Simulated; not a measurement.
# Mo2P2O9, PBE: a self-consistent calculation at fixed positions

Program: an electronic-structure code (development build), plane waves with its own PAW datasets. The cell is a crystal's, with a point defect. It was generated, and needn't be a real material.

## Input

Lengths are in Å, energies in eV and positions fractional. Keys for the starting density, mixing and convergence are left out.

```yaml
crystal:
  lattice:
    - [3.766948, 3.640906, 0.017373]
    - [3.72039, -3.593111, 0.003153]
    - [3.481074, 0.00969, -6.394262]
  atoms:
    - { symbol: Mo, position: [0.739211, 0.27219, 0.486718] }
    - { symbol: Mo, position: [0.261433, 0.7259, 0.010176] }
    - { symbol: P, position: [0.823955, 0.629036, 0.778628] }
    - { symbol: P, position: [0.604929, 0.847069, 0.275065] }
    - { symbol: O, position: [0.08241, 0.409673, 0.260011] }
    - { symbol: O, position: [0.379781, 0.056922, 0.794771] }
    - { symbol: O, position: [0.911234, 0.860651, 0.574025] }
    - { symbol: O, position: [0.873349, 0.918762, 0.074168] }
    - { symbol: O, position: [0.114992, 0.55675, 0.84931] }
    - { symbol: O, position: [0.547034, 0.100411, 0.356127] }
    - { symbol: O, position: [0.359707, 0.800585, 0.221733] }
    - { symbol: O, position: [0.568032, 0.540006, 0.938369] }
    - { symbol: O, position: [0.523637, 0.546585, 0.453387] }
kpoints:
  mp_grid: { grid: [4, 4, 3], shift: [0.0, 0.5, 0.0] }
magnetization:
  spin_polarized: false
scf:
  occupations: { method: fermi_dirac }
  lower_state_search: "off"
hamiltonian:
  pseudopotentials: { kind: paw }
  xc: pbe
basis:
  ecutwfc: 420
```

## Result

- Free energy: -16526.7608 eV per cell, -1271.2893 eV per atom (its zero depends on the PAW datasets)
- Energy extrapolated to zero smearing: -16526.6159 eV per cell
- Valence electrons: 92
- k-points at the start of the run: 24
- Spin: not polarised

Electrons near each atom are the smooth valence density's integral over a sphere (radii in Å: Mo 1.40, P 1.39, O 0.95). The spheres may overlap, only waves up to 11 Å⁻¹ are summed, and the values aren't ionic charges.

| Atom | Electrons |
|---|---|
| Mo 1 | 13.05 |
| Mo 2 | 13.59 |
| P 3 | 8.40 |
| P 4 | 9.04 |
| O 5 | 5.69 |
| O 6 | 5.63 |
| O 7 | 5.87 |
| O 8 | 5.79 |
| O 9 | 5.68 |
| O 10 | 5.83 |
| O 11 | 5.99 |
| O 12 | 6.11 |
| O 13 | 5.94 |

Long-wave Fourier components of the smooth valence density, as its integral over the cell times exp(-iG·r), in electrons:

| h k l | d, Å | Re | Im |
|---|---|---|---|
| 0 0 1 | 6.404 | 1.96 | -6.80 |
| 1 0 0 | 4.902 | -8.07 | 1.76 |
| 0 1 0 | 4.838 | -4.12 | 13.2 |
| 1 0 1 | 4.789 | 4.09 | -17.0 |
| 0 1 1 | 4.747 | -3.83 | 18.2 |
| 1 1 1 | 3.740 | -2.71 | -3.90 |
| 1 -1 0 | 3.617 | -15.8 | 1.74 |
| 1 0 -1 | 3.363 | 3.10 | -23.1 |
| 0 1 -1 | 3.336 | -1.90 | 21.1 |
| 1 1 0 | 3.293 | 11.1 | 4.90 |
| 1 0 2 | 3.255 | 0.60 | -0.98 |
| 0 1 2 | 3.248 | 3.18 | -7.88 |
| 0 0 2 | 3.202 | 9.65 | 10.0 |
| 1 1 2 | 3.170 | 35.9 | 0.16 |

This state isn't known to be the ground state.
